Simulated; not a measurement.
# Cl6Br2SbI3Ga, r2SCAN: a self-consistent calculation at fixed positions

Program: an electronic-structure code (development build), plane waves with its own PAW datasets. The cell is a crystal's, with a point defect. It was generated, and needn't be a real material.

## Input

Lengths are in Å, energies in eV and positions fractional. Keys for the starting density, mixing and convergence are left out.

```yaml
crystal:
  lattice:
    - [7.265543, -0.095022, -0.065934]
    - [1.039071, 7.091602, -0.009101]
    - [0.890947, 0.117098, 7.670089]
  atoms:
    - { symbol: Cl, position: [0.721194, 0.696476, 0.441507] }
    - { symbol: Cl, position: [0.289213, 0.339169, 0.526201] }
    - { symbol: Cl, position: [0.831965, 0.216518, 0.529269] }
    - { symbol: Cl, position: [0.14774, 0.752886, 0.538803] }
    - { symbol: Br, position: [0.503804, 0.22593, 0.900257] }
    - { symbol: Br, position: [0.479058, 0.739752, 0.123836] }
    - { symbol: Sb, position: [0.027116, 0.467916, 0.518381] }
    - { symbol: I, position: [0.661345, 0.203914, 0.167779] }
    - { symbol: I, position: [0.351109, 0.755361, 0.831372] }
    - { symbol: I, position: [0.016141, 0.993113, 0.959121] }
    - { symbol: Cl, position: [0.114909, 0.431167, 0.189485] }
    - { symbol: Cl, position: [0.976652, 0.521797, 0.780503] }
    - { symbol: Ga, position: [0.302597, 0.045386, 0.313689] }
kpoints:
  mp_grid: { grid: [3, 3, 3], shift: [0.5, 0.5, 0.5] }
magnetization:
  spin_polarized: true
scf:
  occupations: { method: fermi_dirac }
hamiltonian:
  pseudopotentials: { kind: paw }
  xc: r2scan
total_charge: 1
basis:
  ecutwfc: 500
```

## Result

- Free energy: -44966.5130 eV per cell, -3458.9625 eV per atom (its zero depends on the PAW datasets)
- Energy extrapolated to zero smearing: -44966.5106 eV per cell
- Valence electrons: 134
- k-points at the start of the run: 14
- Spin: collinear, with every site's spin moment under 0.01 μB

Electrons near each atom are the smooth valence density's integral over a sphere (radii in Å: Cl 1.28, Br 1.40, Sb 1.40, I 1.40, Ga 1.40). The spheres may overlap, only waves up to 11 Å⁻¹ are summed, and the values aren't ionic charges.

| Atom | Electrons |
|---|---|
| Cl 1 | 6.10 |
| Cl 2 | 6.55 |
| Cl 3 | 6.17 |
| Cl 4 | 6.29 |
| Br 5 | 6.02 |
| Br 6 | 6.00 |
| Sb 7 | 13.77 |
| I 8 | 14.94 |
| I 9 | 14.90 |
| I 10 | 14.93 |
| Cl 11 | 6.14 |
| Cl 12 | 6.47 |
| Ga 13 | 11.56 |

Long-wave Fourier components of the smooth valence density, as its integral over the cell times exp(-iG·r), in electrons:

| h k l | d, Å | Re | Im |
|---|---|---|---|
| 0 0 1 | 7.678 | 0.55 | -4.59 |
| 1 0 0 | 7.165 | 10.5 | -17.4 |
| 0 1 0 | 7.104 | 3.31 | -5.53 |
| 1 0 1 | 5.530 | -4.58 | 14.3 |
| 1 1 0 | 5.407 | 6.08 | -4.05 |
| 0 1 1 | 5.258 | 3.74 | -7.44 |
| 0 1 -1 | 5.171 | 44.0 | 12.9 |
| 1 0 -1 | 4.988 | -21.8 | -7.63 |
| 1 -1 0 | 4.746 | -27.7 | -0.03 |
| 1 1 1 | 4.622 | 33.1 | 13.0 |
| 1 1 -1 | 4.244 | 29.3 | -8.07 |
| 1 -1 1 | 4.144 | -1.13 | -1.53 |
| 1 -1 -1 | 3.938 | 14.9 | 1.71 |
| 0 0 2 | 3.839 | 10.7 | 6.77 |

This state isn't known to be the ground state.
